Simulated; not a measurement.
# Ho2Si4Co2, r2SCAN +U: a self-consistent calculation at fixed positions

Program: an electronic-structure code (development build), plane waves with its own PAW datasets. The cell is strained, with displaced atoms. It was generated, and needn't be a real material.

## Input

Lengths are in Å, energies in eV and positions fractional. Keys for the starting density, mixing and convergence are left out.

```yaml
crystal:
  lattice:
    - [3.713004, 0.120921, -0.018172]
    - [1.609678, -8.087219, 0.078928]
    - [0.017996, 0.042702, -3.920972]
  symmetry: { detect: false, time_reversal: true }
  atoms:
    - { symbol: Ho, position: [0.068072, 0.781676, 0.760367] }
    - { symbol: Ho, position: [0.882979, 0.209917, 0.208695] }
    - { symbol: Si, position: [0.304327, 0.49776, 0.22438] }
    - { symbol: Si, position: [0.743605, 0.514869, 0.760258] }
    - { symbol: Si, position: [0.443433, 0.075021, 0.750032] }
    - { symbol: Si, position: [0.517038, 0.915887, 0.240226] }
    - { symbol: Co, position: [0.679799, 0.633721, 0.230133] }
    - { symbol: Co, position: [0.328665, 0.370473, 0.715666] }
kpoints:
  mp_grid: { grid: [5, 3, 5], shift: [0.0, 0.5, 0.0] }
magnetization:
  spin_polarized: false
scf:
  occupations: { method: fermi_dirac }
hamiltonian:
  pseudopotentials: { kind: paw }
  xc: r2scan
  hubbard:
    projectors: all-electron-ortho-atomic
    sites:
      - { species: Co, l: d, u_eff: 6.13 }
      - { species: Ho, l: f, u_eff: 7.3 }
basis:
  ecutwfc: 500
```

## Result

- Free energy: -35466.7038 eV per cell, -4433.3380 eV per atom (its zero depends on the PAW datasets)
- Energy extrapolated to zero smearing: -35466.6373 eV per cell
- Valence electrons: 92
- k-points at the start of the run: 38
- Spin: not polarised

Electrons near each atom are the smooth valence density's integral over a sphere (radii in Å: Ho 1.40, Si 1.40, Co 1.39). The spheres may overlap, only waves up to 11 Å⁻¹ are summed, and the values aren't ionic charges.

| Atom | Electrons |
|---|---|
| Ho 1 | 18.98 |
| Ho 2 | 18.89 |
| Si 3 | 4.50 |
| Si 4 | 4.37 |
| Si 5 | 3.69 |
| Si 6 | 3.72 |
| Co 7 | 17.93 |
| Co 8 | 17.63 |

Eigenvalues of the Hubbard occupation matrices (for one spin):

- Ho 1 4f: 0.01 0.02 1.00 1.00 1.00 1.00 1.00
- Ho 2 4f: 0.01 0.02 1.00 1.00 1.00 1.00 1.00
- Co 7 3d: 0.77 0.78 0.86 0.87 0.88
- Co 8 3d: 0.74 0.77 0.86 0.88 0.89

Long-wave Fourier components of the smooth valence density, as its integral over the cell times exp(-iG·r), in electrons:

| h k l | d, Å | Re | Im |
|---|---|---|---|
| 0 1 0 | 8.134 | -14.2 | 0.97 |
| 0 2 0 | 4.067 | -25.0 | -1.68 |
| 0 0 1 | 3.920 | 4.39 | 0.33 |
| 1 0 0 | 3.665 | 8.48 | 3.93 |
| 1 1 0 | 3.567 | 8.90 | 3.69 |
| 0 1 -1 | 3.561 | 8.91 | 1.47 |
| 0 1 1 | 3.502 | -5.31 | 0.02 |
| 1 -1 0 | 3.154 | 14.5 | -1.84 |
| 1 2 0 | 2.975 | 8.57 | -4.27 |
| 0 2 -1 | 2.853 | 30.2 | -5.27 |
| 0 2 1 | 2.793 | -36.7 | -5.61 |
| 0 3 0 | 2.711 | 2.26 | -1.77 |
| 1 0 1 | 2.695 | 36.7 | 7.60 |
| 1 0 -1 | 2.660 | -29.3 | 3.16 |

This state isn't known to be the ground state.
